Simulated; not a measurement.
# Si2Mo2PrB, r2SCAN +U: a self-consistent calculation at fixed positions

Program: an electronic-structure code (development build), plane waves with its own PAW datasets. The cell is a known structure type with other elements put in, at an estimated volume. It was generated, and needn't be a real material.

## Input

Lengths are in Å, energies in eV and positions fractional. Keys for the starting density, mixing and convergence are left out.

```yaml
crystal:
  lattice:
    - [4.26032408, 0.0, 0.0]
    - [0.0, 4.26032408, 0.0]
    - [0.0, 0.0, 5.4688938]
  atoms:
    - { symbol: Si, position: [0.5, 0.5, 0.2788] }
    - { symbol: Si, position: [0.5, 0.5, 0.7212] }
    - { symbol: Mo, position: [0.0, 0.5, 0.0], spin: 2.0 }
    - { symbol: Mo, position: [0.5, 0.0, 0.0], spin: -2.0 }
    - { symbol: Pr, position: [0.0, 0.0, 0.5], spin: 2.0 }
    - { symbol: B, position: [0.0, 0.0, 0.0] }
kpoints:
  mp_grid: { grid: [4, 4, 4], shift: [0.0, 0.0, 0.0] }
magnetization:
  spin_polarized: true
scf:
  occupations: { method: cold, width: 0.2789 }
hamiltonian:
  pseudopotentials: { kind: paw }
  xc: r2scan
  hubbard:
    projectors: atomic
    sites:
      - { species: Mo, l: d, u_eff: 3.4 }
      - { species: Pr, l: f, u_eff: 2.74 }
basis:
  ecutwfc: 500
```

## Result

- Free energy: -18314.6128 eV per cell, -3052.4355 eV per atom (its zero depends on the PAW datasets)
- Energy extrapolated to zero smearing: -18314.6152 eV per cell
- Valence electrons: 52
- k-points at the start of the run: 36 (the crystal's symmetry wasn't imposed)
- Spin: collinear
- Total spin moment of the cell: about 2.0 μB

Electrons near each atom are the smooth valence density's integral over a sphere (radii in Å: Si 1.40, Mo 1.40, Pr 1.40, B 1.15). The spheres may overlap, only waves up to 11 Å⁻¹ are summed, and the values aren't ionic charges. The spin moments are the program's own, from other spheres that don't overlap.

| Atom | Electrons | Spin moment, μB |
|---|---|---|
| Si 1 | 3.57 | -0.01 |
| Si 2 | 3.57 | -0.01 |
| Mo 3 | 13.00 | 0.23 |
| Mo 4 | 13.00 | -0.28 |
| Pr 5 | 10.37 | 1.98 |
| B 6 | 3.24 | 0.00 |

Long-wave Fourier components of the smooth valence density, as its integral over the cell times exp(-iG·r), in electrons:

| h k l | d, Å | Re | Im |
|---|---|---|---|
| 0 0 1 | 5.469 | 14.9 | 0.00 |
| 0 1 0 | 4.260 | 5.95 | 0.00 |
| 1 0 0 | 4.260 | 5.95 | 0.00 |
| 0 1 1 | 3.361 | -4.33 | 0.00 |
| 0 1 -1 | 3.361 | -4.30 | 0.00 |
| 1 0 1 | 3.361 | -4.33 | 0.00 |
| 1 0 -1 | 3.361 | -4.30 | 0.00 |
| 1 1 0 | 3.013 | -6.39 | 0.00 |
| 1 -1 0 | 3.013 | -6.40 | 0.00 |
| 0 0 2 | 2.734 | 18.5 | 0.00 |
| 1 1 1 | 2.639 | -17.0 | 0.00 |
| 1 1 -1 | 2.639 | -16.9 | 0.00 |
| 1 -1 1 | 2.639 | -17.0 | 0.00 |
| 1 -1 -1 | 2.639 | -17.0 | 0.00 |

This state isn't known to be the ground state. An open f shell has many self-consistent states, and a run often ends in a higher one.
